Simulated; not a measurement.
# Cd6Zr2Mg5Se5, PBE: a self-consistent calculation at fixed positions

Program: an electronic-structure code (development build), plane waves with its own PAW datasets. The cell is a stack of two films. It was generated, and needn't be a real material.

## Input

Lengths are in Å, energies in eV and positions fractional. Keys for the starting density, mixing and convergence are left out.

```yaml
crystal:
  lattice:
    - [4.092561, -0.027201, -0.018162]
    - [0.038977, -5.868452, 0.168655]
    - [-0.072659, -0.470848, 16.260836]
  atoms:
    - { symbol: Cd, position: [0.399882, 0.630248, 0.051104] }
    - { symbol: Cd, position: [0.409431, 0.11821, 0.271881] }
    - { symbol: Cd, position: [0.3938, 0.133062, 0.056326] }
    - { symbol: Cd, position: [0.363618, 0.632383, 0.268235] }
    - { symbol: Cd, position: [0.904431, 0.865054, 0.168404] }
    - { symbol: Cd, position: [0.903842, 0.373797, 0.372981] }
    - { symbol: Zr, position: [0.899077, 0.379644, 0.158136] }
    - { symbol: Zr, position: [0.888811, 0.865957, 0.374904] }
    - { symbol: Mg, position: [0.595425, 0.783066, 0.510841] }
    - { symbol: Mg, position: [0.055735, 0.277436, 0.616581] }
    - { symbol: Mg, position: [0.554171, 0.798921, 0.715867] }
    - { symbol: Mg, position: [0.055008, 0.2895, 0.817296] }
    - { symbol: Mg, position: [0.539097, 0.808226, 0.926939] }
    - { symbol: Se, position: [0.568122, 0.28532, 0.50959] }
    - { symbol: Se, position: [0.077252, 0.789687, 0.614608] }
    - { symbol: Se, position: [0.56016, 0.280283, 0.720249] }
    - { symbol: Se, position: [0.08149, 0.77026, 0.823259] }
    - { symbol: Se, position: [0.550404, 0.288762, 0.923439] }
kpoints:
  mp_grid: { grid: [5, 3, 2], shift: [0.0, 0.5, 0.5] }
magnetization:
  spin_polarized: false
scf:
  occupations: { method: fermi_dirac }
  lower_state_search: "off"
hamiltonian:
  pseudopotentials: { kind: paw }
  xc: pbe
basis:
  ecutwfc: 420
```

## Result

- Free energy: -94863.8302 eV per cell, -5270.2128 eV per atom (its zero depends on the PAW datasets)
- Energy extrapolated to zero smearing: -94863.6952 eV per cell
- Valence electrons: 274
- k-points at the start of the run: 15
- Spin: not polarised

Electrons near each atom are the smooth valence density's integral over a sphere (radii in Å: Cd 1.40, Zr 1.40, Mg 1.40, Se 1.40). The spheres may overlap, only waves up to 11 Å⁻¹ are summed, and the values aren't ionic charges.

| Atom | Electrons |
|---|---|
| Cd 1 | 18.94 |
| Cd 2 | 18.89 |
| Cd 3 | 18.94 |
| Cd 4 | 18.90 |
| Cd 5 | 18.88 |
| Cd 6 | 18.84 |
| Zr 7 | 9.96 |
| Zr 8 | 10.03 |
| Mg 9 | 9.07 |
| Mg 10 | 8.93 |
| Mg 11 | 8.94 |
| Mg 12 | 8.98 |
| Mg 13 | 9.14 |
| Se 14 | 15.04 |
| Se 15 | 15.16 |
| Se 16 | 15.20 |
| Se 17 | 15.16 |
| Se 18 | 15.20 |

Long-wave Fourier components of the smooth valence density, as its integral over the cell times exp(-iG·r), in electrons:

| h k l | d, Å | Re | Im |
|---|---|---|---|
| 0 0 1 | 16.240 | 10.3 | -23.0 |
| 0 0 2 | 8.120 | -18.0 | -8.34 |
| 0 1 0 | 5.861 | -0.41 | -3.61 |
| 0 1 1 | 5.617 | 7.90 | 6.07 |
| 0 1 -1 | 5.414 | 1.62 | 7.52 |
| 0 0 3 | 5.413 | 8.71 | 4.86 |
| 0 1 2 | 4.888 | 7.86 | -20.9 |
| 0 1 -2 | 4.627 | -18.0 | 2.63 |
| 0 1 3 | 4.096 | -15.8 | -3.61 |
| 1 0 0 | 4.092 | -30.8 | -6.62 |
| 0 0 4 | 4.060 | 1.94 | -23.1 |
| 1 0 -1 | 3.977 | -24.0 | -23.4 |
| 1 0 1 | 3.959 | -27.4 | -19.8 |
| 0 1 -3 | 3.867 | 2.75 | -17.1 |

This state isn't known to be the ground state.
